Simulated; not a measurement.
# C6SNH7, PBE: a self-consistent calculation at fixed positions

Program: an electronic-structure code (development build), plane waves with its own PAW datasets. The system is an isolated atom, molecule or cluster in a periodic box.

## Input

Lengths are in Å, energies in eV and positions fractional. Keys for the starting density, mixing and convergence are left out.

```yaml
crystal:
  lattice:
    - [14.166586, 0.0, 0.0]
    - [0.0, 16.954438, 0.0]
    - [0.0, 0.0, 12.273067]
  atoms:
    - { symbol: C, position: [0.416656036, 0.611548745, 0.554448766] }
    - { symbol: C, position: [0.41410756, 0.538676678, 0.504099347] }
    - { symbol: C, position: [0.496679237, 0.503112631, 0.456210433] }
    - { symbol: C, position: [0.579286573, 0.536374971, 0.456244161] }
    - { symbol: C, position: [0.579760678, 0.616047801, 0.514162913] }
    - { symbol: C, position: [0.511349448, 0.658195179, 0.556791176] }
    - { symbol: S, position: [0.485169106, 0.400921366, 0.404644215] }
    - { symbol: "N", position: [0.567068876, 0.359393718, 0.486345081] }
    - { symbol: H, position: [0.366944547, 0.643480108, 0.587639249] }
    - { symbol: H, position: [0.350559085, 0.504098428, 0.510190375] }
    - { symbol: H, position: [0.641813377, 0.516003184, 0.434577024] }
    - { symbol: H, position: [0.649440915, 0.646791922, 0.520093746] }
    - { symbol: H, position: [0.51529485, 0.707084053, 0.595355785] }
    - { symbol: H, position: [0.544735629, 0.292915947, 0.490218674] }
    - { symbol: H, position: [0.556111602, 0.378222691, 0.564591024] }
kpoints:
  mp_grid: { grid: [1, 1, 1], shift: [0.0, 0.0, 0.0] }
magnetization:
  spin_polarized: false
scf:
  occupations: { method: fixed }
  lower_state_search: "off"
hamiltonian:
  pseudopotentials: { kind: paw }
  xc: pbe
basis:
  ecutwfc: 420
```

## Result

- Free energy: -2899.8760 eV per cell, -193.3251 eV per atom (its zero depends on the PAW datasets)
- Valence electrons: 42
- k-points at the start of the run: 1
- Spin: not polarised

Electrons near each atom are the smooth valence density's integral over a sphere (radii in Å: C 1.06, S 1.32, N 1.02, H 0.66). The spheres may overlap, only waves up to 11 Å⁻¹ are summed, and the values aren't ionic charges.

| Atom | Electrons |
|---|---|
| C 1 | 4.58 |
| C 2 | 4.64 |
| C 3 | 4.67 |
| C 4 | 4.78 |
| C 5 | 4.61 |
| C 6 | 4.76 |
| S 7 | 5.83 |
| N 8 | 5.26 |
| H 9 | 1.03 |
| H 10 | 0.89 |
| H 11 | 1.00 |
| H 12 | 0.85 |
| H 13 | 1.06 |
| H 14 | 0.73 |
| H 15 | 0.95 |

Long-wave Fourier components of the smooth valence density, as its integral over the cell times exp(-iG·r), in electrons:

| h k l | d, Å | Re | Im |
|---|---|---|---|
| 0 1 0 | 16.954 | -32.0 | 4.10 |
| 1 0 0 | 14.167 | -36.8 | 2.20 |
| 0 0 1 | 12.273 | -38.3 | -1.64 |
| 1 1 0 | 10.871 | 29.3 | -4.04 |
| 1 -1 0 | 10.871 | 26.6 | 2.00 |
| 0 1 1 | 9.942 | 24.3 | -1.58 |
| 0 1 -1 | 9.942 | 34.1 | -6.39 |
| 1 0 1 | 9.276 | 34.7 | -0.54 |
| 1 0 -1 | 9.276 | 32.2 | -3.94 |
| 0 2 0 | 8.477 | 10.6 | -5.60 |
| 1 1 1 | 8.138 | -23.3 | 2.27 |
| 1 1 -1 | 8.138 | -30.0 | 5.80 |
| 1 -1 1 | 8.138 | -29.7 | -4.88 |
| 1 -1 -1 | 8.138 | -18.6 | 1.02 |

This state isn't known to be the ground state.
